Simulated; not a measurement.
# Cr2O2Br2, PBE +U: a self-consistent calculation at fixed positions

Program: an electronic-structure code (development build), plane waves with its own PAW datasets. The cell is strained, with displaced atoms. It was generated, and needn't be a real material.

## Input

Lengths are in Å, energies in eV and positions fractional. Keys for the starting density, mixing and convergence are left out.

```yaml
crystal:
  lattice:
    - [3.964424, 0.028974, -0.14491]
    - [0.024242, 3.273408, 0.022477]
    - [-0.313603, 0.058139, 8.27276]
  atoms:
    - { symbol: Cr, position: [0.225752, 0.25809, 0.094474], spin: 3.0 }
    - { symbol: Cr, position: [0.737428, 0.755208, 0.894734], spin: -3.0 }
    - { symbol: O, position: [0.27034, 0.730635, 0.954242] }
    - { symbol: O, position: [0.764888, 0.21367, 0.035805] }
    - { symbol: Br, position: [0.251725, 0.736434, 0.330177] }
    - { symbol: Br, position: [0.771801, 0.226998, 0.688218] }
kpoints:
  mp_grid: { grid: [5, 6, 2], shift: [0.0, 0.5, 0.0] }
magnetization:
  spin_polarized: true
scf:
  occupations: { method: fermi_dirac }
hamiltonian:
  pseudopotentials: { kind: paw }
  xc: pbe
  hubbard:
    projectors: all-electron-ortho-atomic
    sites: [{ species: Cr, l: d, u_eff: 1.41 }]
basis:
  ecutwfc: 420
```

## Result

- Free energy: -13457.8727 eV per cell, -2242.9788 eV per atom (its zero depends on the PAW datasets)
- Energy extrapolated to zero smearing: -13457.8725 eV per cell
- Valence electrons: 54
- k-points at the start of the run: 30
- Spin: collinear
- Total spin moment of the cell: about 0.0 μB

Electrons near each atom are the smooth valence density's integral over a sphere (radii in Å: Cr 1.40, O 0.95, Br 1.40). The spheres may overlap, only waves up to 11 Å⁻¹ are summed, and the values aren't ionic charges. The spin moments are the program's own, from other spheres that don't overlap.

| Atom | Electrons | Spin moment, μB |
|---|---|---|
| Cr 1 | 13.73 | 2.29 |
| Cr 2 | 13.88 | -2.31 |
| O 3 | 5.73 | 0.00 |
| O 4 | 5.76 | 0.00 |
| Br 5 | 6.11 | -0.03 |
| Br 6 | 6.24 | 0.01 |

Long-wave Fourier components of the smooth valence density, as its integral over the cell times exp(-iG·r), in electrons:

| h k l | d, Å | Re | Im |
|---|---|---|---|
| 0 0 1 | 8.255 | 26.9 | 1.36 |
| 0 0 2 | 4.128 | 10.2 | 1.72 |
| 1 0 0 | 3.956 | 1.15 | 0.10 |
| 1 0 -1 | 3.676 | 16.9 | 1.34 |
| 1 0 1 | 3.468 | -15.4 | -0.99 |
| 0 1 0 | 3.273 | 0.53 | 0.12 |
| 0 1 1 | 3.058 | -7.64 | 0.03 |
| 0 1 -1 | 3.027 | 8.22 | -1.34 |
| 1 0 -2 | 2.969 | 8.84 | 1.41 |
| 1 0 2 | 2.755 | -8.86 | -3.85 |
| 0 0 3 | 2.752 | 5.28 | -0.80 |
| 0 1 2 | 2.583 | -22.7 | -1.28 |
| 0 1 -2 | 2.546 | 22.7 | -0.55 |
| 1 1 0 | 2.541 | -4.70 | -0.54 |

This state isn't known to be the ground state.
